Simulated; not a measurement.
# NZnLi, PBE: a self-consistent calculation at fixed positions

Program: an electronic-structure code (development build), plane waves with its own PAW datasets. The cell is strained, with displaced atoms. It was generated, and needn't be a real material.

## Input

Lengths are in Å, energies in eV and positions fractional. Keys for the starting density, mixing and convergence are left out.

```yaml
crystal:
  lattice:
    - [-0.053659, 2.398112, 2.427864]
    - [2.392549, -0.051712, 2.425916]
    - [2.353439, 2.357054, -0.012602]
  atoms:
    - { symbol: "N", position: [0.933725, 0.075389, 0.918733] }
    - { symbol: Zn, position: [0.727586, 0.762463, 0.781501] }
    - { symbol: Li, position: [0.242021, 0.184134, 0.257716] }
kpoints:
  mp_grid: { grid: [6, 6, 6], shift: [0.5, 0.0, 0.5] }
magnetization:
  spin_polarized: false
scf:
  occupations: { method: fermi_dirac }
  lower_state_search: "off"
hamiltonian:
  pseudopotentials: { kind: paw }
  xc: pbe
basis:
  ecutwfc: 420
```

## Result

- Free energy: -3907.8345 eV per cell, -1302.6115 eV per atom (its zero depends on the PAW datasets)
- Energy extrapolated to zero smearing: -3907.8345 eV per cell
- Valence electrons: 20
- k-points at the start of the run: 108
- Spin: not polarised

Electrons near each atom are the smooth valence density's integral over a sphere (radii in Å: N 1.02, Zn 1.40, Li 1.40). The spheres may overlap, only waves up to 11 Å⁻¹ are summed, and the values aren't ionic charges.

| Atom | Electrons |
|---|---|
| N 1 | 4.95 |
| Zn 2 | 12.01 |
| Li 3 | 4.15 |

Long-wave Fourier components of the smooth valence density, as the integral over the cell of the density times exp(-iG·r), in electrons:

| h k l | d, Å | Re | Im |
|---|---|---|---|
| 1 0 0 | 2.822 | 1.99 | 7.57 |
| 0 1 0 | 2.819 | 4.38 | 4.88 |
| 0 0 1 | 2.758 | 4.31 | 7.64 |
| 1 1 1 | 2.739 | 1.10 | -4.85 |
| 1 1 0 | 2.433 | -6.11 | -1.39 |
| 1 0 1 | 2.402 | -7.37 | 2.63 |
| 0 1 1 | 2.398 | -5.87 | 1.52 |
| 1 -1 0 | 1.731 | 7.72 | 1.89 |
| 1 0 -1 | 1.713 | 7.98 | 1.85 |
| 0 1 -1 | 1.713 | 7.55 | 0.08 |
| 2 1 1 | 1.706 | 7.67 | 1.71 |
| 1 2 1 | 1.703 | 7.76 | -0.20 |
| 1 1 2 | 1.665 | 7.09 | -0.23 |
| 2 1 0 | 1.470 | 1.23 | -3.29 |

This state isn't known to be the ground state.
